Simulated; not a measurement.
# Ba2Ti2O6, r2SCAN: a self-consistent calculation at fixed positions

Program: an electronic-structure code (development build), plane waves with its own PAW datasets. The cell matches entry 9014645 of the Crystallography Open Database, at 1.033 times its volume per atom.

## Input

Lengths are in Å, energies in eV and positions fractional. Keys for the starting density, mixing and convergence are left out.

```yaml
crystal:
  lattice:
    - [-4.0284361, 2.86746215, 2.87580102]
    - [0.0, -2.86746215, 2.87580102]
    - [-4.0284361, -2.86746215, -2.87580102]
  atoms:
    - { symbol: Ba, position: [0.0, 0.0, 0.0] }
    - { symbol: Ba, position: [0.5, 0.0, 0.5] }
    - { symbol: Ti, position: [0.0062, 0.5124, 0.4938] }
    - { symbol: Ti, position: [0.5062, 0.5124, 0.9938] }
    - { symbol: O, position: [0.2437, 0.4874, 0.7563] }
    - { symbol: O, position: [0.7437, 0.4874, 0.2563] }
    - { symbol: O, position: [0.00262, 0.99184, 0.49738] }
    - { symbol: O, position: [0.50262, 0.99184, 0.99738] }
    - { symbol: O, position: [0.24592, 0.50524, 0.25408] }
    - { symbol: O, position: [0.74592, 0.50524, 0.75408] }
kpoints:
  mp_grid: { grid: [3, 5, 3], shift: [0.0, 0.0, 0.0] }
magnetization:
  spin_polarized: true
scf:
  occupations: { method: tetrahedron }
hamiltonian:
  pseudopotentials: { kind: paw }
  xc: r2scan
basis:
  ecutwfc: 500
```

## Result

- Free energy: -20367.4915 eV per cell, -2036.7491 eV per atom (its zero depends on the PAW datasets)
- Valence electrons: 80
- k-points at the start of the run: 16
- Spin: collinear, with every site's spin moment under 0.01 μB

Electrons near each atom are the smooth valence density's integral over a sphere (radii in Å: Ba 1.40, Ti 1.40, O 0.95). The spheres may overlap, only waves up to 11 Å⁻¹ are summed, and the values aren't ionic charges.

| Atom | Electrons |
|---|---|
| Ba 1 | 7.41 |
| Ba 2 | 7.41 |
| Ti 3 | 11.50 |
| Ti 4 | 11.50 |
| O 5 | 5.72 |
| O 6 | 5.72 |
| O 7 | 5.72 |
| O 8 | 5.72 |
| O 9 | 5.72 |
| O 10 | 5.72 |

Long-wave Fourier components of the smooth valence density, as its integral over the cell times exp(-iG·r), in electrons:

| h k l | d, Å | Re | Im |
|---|---|---|---|
| 1 0 -1 | 4.061 | -17.0 | 1.43 |
| 0 1 0 | 4.061 | -17.0 | 1.43 |
| 1 0 1 | 4.028 | -17.0 | 0.00 |
| 1 1 -1 | 2.876 | 10.9 | -1.14 |
| 1 -1 -1 | 2.868 | 11.2 | 0.00 |
| 0 0 2 | 2.860 | 11.1 | 2.54 |
| 1 1 1 | 2.860 | 11.1 | -2.54 |
| 1 -1 1 | 2.860 | 11.1 | 2.54 |
| 2 0 0 | 2.860 | 11.1 | -2.54 |
| 0 1 -2 | 2.341 | 14.6 | 3.27 |
| 2 1 0 | 2.341 | 14.6 | 3.27 |
| 0 1 2 | 2.336 | 14.4 | 0.00 |
| 2 -1 0 | 2.336 | 14.4 | 0.00 |
| 2 0 -2 | 2.030 | 30.1 | -0.26 |

This state isn't known to be the ground state.
